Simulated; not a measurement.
# SnHgK2Se4, PBE: a self-consistent calculation at fixed positions

Program: an electronic-structure code (development build), plane waves with its own PAW datasets. The cell matches entry 1535475 of the Crystallography Open Database, at 1.042 times its volume per atom.

## Input

Lengths are in Å, energies in eV and positions fractional. Keys for the starting density, mixing and convergence are left out.

```yaml
crystal:
  lattice:
    - [-4.090264, 4.090264, 3.523272]
    - [4.090264, -4.090264, 3.523272]
    - [4.090264, 4.090264, -3.523272]
  atoms:
    - { symbol: Sn, position: [0.5, 0.5, 0.0] }
    - { symbol: Hg, position: [0.0, 0.0, 0.0] }
    - { symbol: K, position: [0.5, 0.0, 0.5] }
    - { symbol: K, position: [0.0, 0.5, 0.5] }
    - { symbol: Se, position: [0.5641, 0.5641, 0.6556] }
    - { symbol: Se, position: [0.4359, 0.0915, 0.0] }
    - { symbol: Se, position: [0.9085, 0.9085, 0.3444] }
    - { symbol: Se, position: [0.0915, 0.4359, 0.0] }
kpoints:
  mp_grid: { grid: [4, 4, 3], shift: [0.0, 0.0, 0.5] }
magnetization:
  spin_polarized: false
scf:
  occupations: { method: fermi_dirac, width: 0.1485 }
  lower_state_search: "off"
hamiltonian:
  pseudopotentials: { kind: paw }
  xc: pbe
basis:
  ecutwfc: 420
```

## Result

- Free energy: -44795.3424 eV per cell, -5599.4178 eV per atom (its zero depends on the PAW datasets)
- Energy extrapolated to zero smearing: -44795.3395 eV per cell
- Valence electrons: 116
- k-points at the start of the run: 17
- Spin: not polarised

Electrons near each atom are the smooth valence density's integral over a sphere (radii in Å: Sn 1.40, Hg 1.40, K 1.40, Se 1.40). The spheres may overlap, only waves up to 11 Å⁻¹ are summed, and the values aren't ionic charges.

| Atom | Electrons |
|---|---|
| Sn 1 | 12.25 |
| Hg 2 | 18.54 |
| K 3 | 7.83 |
| K 4 | 7.83 |
| Se 5 | 14.97 |
| Se 6 | 14.97 |
| Se 7 | 14.97 |
| Se 8 | 14.97 |

Long-wave Fourier components of the smooth valence density, as its integral over the cell times exp(-iG·r), in electrons:

| h k l | d, Å | Re | Im |
|---|---|---|---|
| 0 0 1 | 5.785 | 26.9 | 0.00 |
| 1 -1 0 | 5.785 | 26.9 | 0.00 |
| 0 1 0 | 5.339 | 3.39 | 0.00 |
| 0 1 -1 | 5.339 | 3.39 | 0.00 |
| 1 0 0 | 5.339 | 3.39 | 0.00 |
| 1 0 -1 | 5.339 | 3.39 | 0.00 |
| 1 -1 1 | 4.090 | 9.15 | 0.00 |
| 1 -1 -1 | 4.090 | 9.15 | 0.00 |
| 1 1 -1 | 3.523 | -12.8 | 0.00 |
| 0 1 1 | 3.247 | 5.71 | -33.4 |
| 0 1 -2 | 3.247 | 5.71 | -33.4 |
| 1 0 1 | 3.247 | 5.71 | -33.4 |
| 1 0 -2 | 3.247 | 5.71 | -33.4 |
| 1 -2 0 | 3.247 | 5.71 | -33.4 |

This state isn't known to be the ground state.
